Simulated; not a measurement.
# CdAg2, a composed functional: a self-consistent calculation at fixed positions

Program: an electronic-structure code (development build), plane waves with its own PAW datasets. The cell is a known structure type with other elements put in, then strained and with its atoms displaced. It was generated, and needn't be a real material.

## Input

Lengths are in Å, energies in eV and positions fractional. Keys for the starting density, mixing and convergence are left out.

```yaml
crystal:
  lattice:
    - [2.369296, 4.093977, 0.003076]
    - [-2.390411, 4.106167, -0.004064]
    - [0.004951, -0.000395, 3.293694]
  atoms:
    - { symbol: Cd, position: [0.97925, 0.052873, 0.955114] }
    - { symbol: Ag, position: [0.333496, 0.345473, 0.512337] }
    - { symbol: Ag, position: [0.687239, 0.675962, 0.500833] }
kpoints:
  mp_grid: { grid: [5, 4, 6], shift: [0.5, 0.5, 0.5] }
magnetization:
  spin_polarized: false
scf:
  occupations: { method: fermi_dirac, width: 0.021 }
  lower_state_search: "off"
hamiltonian:
  pseudopotentials: { kind: paw }
  xc: { exchange: r2scan, correlation: pbesol }
basis:
  ecutwfc: 500
```

## Result

- Free energy: -23501.5006 eV per cell, -7833.8335 eV per atom (its zero depends on the PAW datasets)
- Energy extrapolated to zero smearing: -23501.4993 eV per cell
- Valence electrons: 58
- k-points at the start of the run: 60
- Spin: not polarised

Electrons near each atom are the smooth valence density's integral over a sphere (radii in Å: Cd 1.40, Ag 1.40). The spheres may overlap, only waves up to 11 Å⁻¹ are summed, and the values aren't ionic charges.

| Atom | Electrons |
|---|---|
| Cd 1 | 18.61 |
| Ag 2 | 18.04 |
| Ag 3 | 18.04 |

Long-wave Fourier components of the smooth valence density, as its integral over the cell times exp(-iG·r), in electrons:

| h k l | d, Å | Re | Im |
|---|---|---|---|
| 0 1 0 | 4.126 | -0.29 | -4.17 |
| 1 0 0 | 4.107 | 2.39 | 2.95 |
| 1 1 0 | 4.100 | -0.83 | -1.00 |
| 0 0 1 | 3.294 | -13.2 | 5.10 |
| 0 1 -1 | 2.577 | 20.4 | -7.19 |
| 1 0 1 | 2.573 | 21.5 | 3.68 |
| 0 1 1 | 2.571 | 23.9 | -1.90 |
| 1 1 -1 | 2.568 | 23.3 | -6.73 |
| 1 1 1 | 2.567 | 23.2 | -1.03 |
| 1 0 -1 | 2.566 | 20.9 | -2.03 |
| 1 -1 0 | 2.380 | 30.6 | 5.03 |
| 1 2 0 | 2.376 | 29.8 | -9.76 |
| 2 1 0 | 2.365 | 31.1 | -4.79 |
| 0 2 0 | 2.063 | -0.81 | -4.82 |

This state isn't known to be the ground state.
